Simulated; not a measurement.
# B4O4H4Br4, r2SCAN: a self-consistent calculation at fixed positions

Program: an electronic-structure code (development build), plane waves with its own PAW datasets. The cell is a known structure type with other elements put in, at an estimated volume. It was generated, and needn't be a real material.

## Input

Lengths are in Å, energies in eV and positions fractional. Keys for the starting density, mixing and convergence are left out.

```yaml
crystal:
  lattice:
    - [10.94227, 0.0, 0.0]
    - [0.0, 3.318684, 0.0]
    - [0.0, 0.0, 5.050993]
  atoms:
    - { symbol: B, position: [0.1322, 0.75, 0.5109] }
    - { symbol: B, position: [0.3678, 0.25, 0.0109] }
    - { symbol: B, position: [0.6322, 0.75, 0.9891] }
    - { symbol: B, position: [0.8678, 0.25, 0.4891] }
    - { symbol: O, position: [0.4517, 0.75, 0.7816] }
    - { symbol: O, position: [0.0483, 0.25, 0.2816] }
    - { symbol: O, position: [0.9517, 0.75, 0.7184] }
    - { symbol: O, position: [0.5483, 0.25, 0.2184] }
    - { symbol: H, position: [0.9247, 0.75, 0.916] }
    - { symbol: H, position: [0.5753, 0.25, 0.416] }
    - { symbol: H, position: [0.4247, 0.75, 0.584] }
    - { symbol: H, position: [0.0753, 0.25, 0.084] }
    - { symbol: Br, position: [0.2047, 0.25, 0.7473] }
    - { symbol: Br, position: [0.2953, 0.75, 0.2473] }
    - { symbol: Br, position: [0.7047, 0.25, 0.7527] }
    - { symbol: Br, position: [0.7953, 0.75, 0.2527] }
kpoints:
  mp_grid: { grid: [2, 5, 4], shift: [0.5, 0.5, 0.5] }
magnetization:
  spin_polarized: false
scf:
  occupations: { method: methfessel_paxton, width: 0.151 }
  lower_state_search: "off"
hamiltonian:
  pseudopotentials: { kind: paw }
  xc: r2scan
basis:
  ecutwfc: 500
```

## Result

- Free energy: -14118.1565 eV per cell, -882.3848 eV per atom (its zero depends on the PAW datasets)
- Energy extrapolated to zero smearing: -14118.1536 eV per cell
- Valence electrons: 68
- k-points at the start of the run: 6
- Spin: not polarised

Electrons near each atom are the smooth valence density's integral over a sphere (radii in Å: B 1.15, O 0.95, H 0.66, Br 1.40). The spheres may overlap, only waves up to 11 Å⁻¹ are summed, and the values aren't ionic charges.

| Atom | Electrons |
|---|---|
| B 1 | 2.31 |
| B 2 | 2.31 |
| B 3 | 2.31 |
| B 4 | 2.31 |
| O 5 | 5.67 |
| O 6 | 5.67 |
| O 7 | 5.67 |
| O 8 | 5.67 |
| H 9 | 0.89 |
| H 10 | 0.89 |
| H 11 | 0.89 |
| H 12 | 0.89 |
| Br 13 | 6.31 |
| Br 14 | 6.31 |
| Br 15 | 6.31 |
| Br 16 | 6.31 |

Long-wave Fourier components of the smooth valence density, as its integral over the cell times exp(-iG·r), in electrons:

| h k l | d, Å | Re | Im |
|---|---|---|---|
| 2 0 0 | 5.471 | 1.61 | 0.00 |
| 1 0 1 | 4.586 | -7.13 | 0.00 |
| 1 0 -1 | 4.586 | -7.13 | 0.00 |
| 2 0 1 | 3.711 | -3.61 | 0.00 |
| 2 0 -1 | 3.711 | 3.61 | 0.00 |
| 3 0 1 | 2.957 | 2.00 | 0.00 |
| 3 0 -1 | 2.957 | 2.00 | 0.00 |
| 2 1 0 | 2.837 | -12.6 | 0.00 |
| 2 -1 0 | 2.837 | 12.6 | 0.00 |
| 0 1 1 | 2.774 | -8.14 | 0.00 |
| 0 1 -1 | 2.774 | 8.14 | 0.00 |
| 4 0 0 | 2.736 | 5.31 | 0.00 |
| 1 1 1 | 2.689 | -2.46 | 0.00 |
| 1 1 -1 | 2.689 | -2.46 | 0.00 |

This state isn't known to be the ground state.
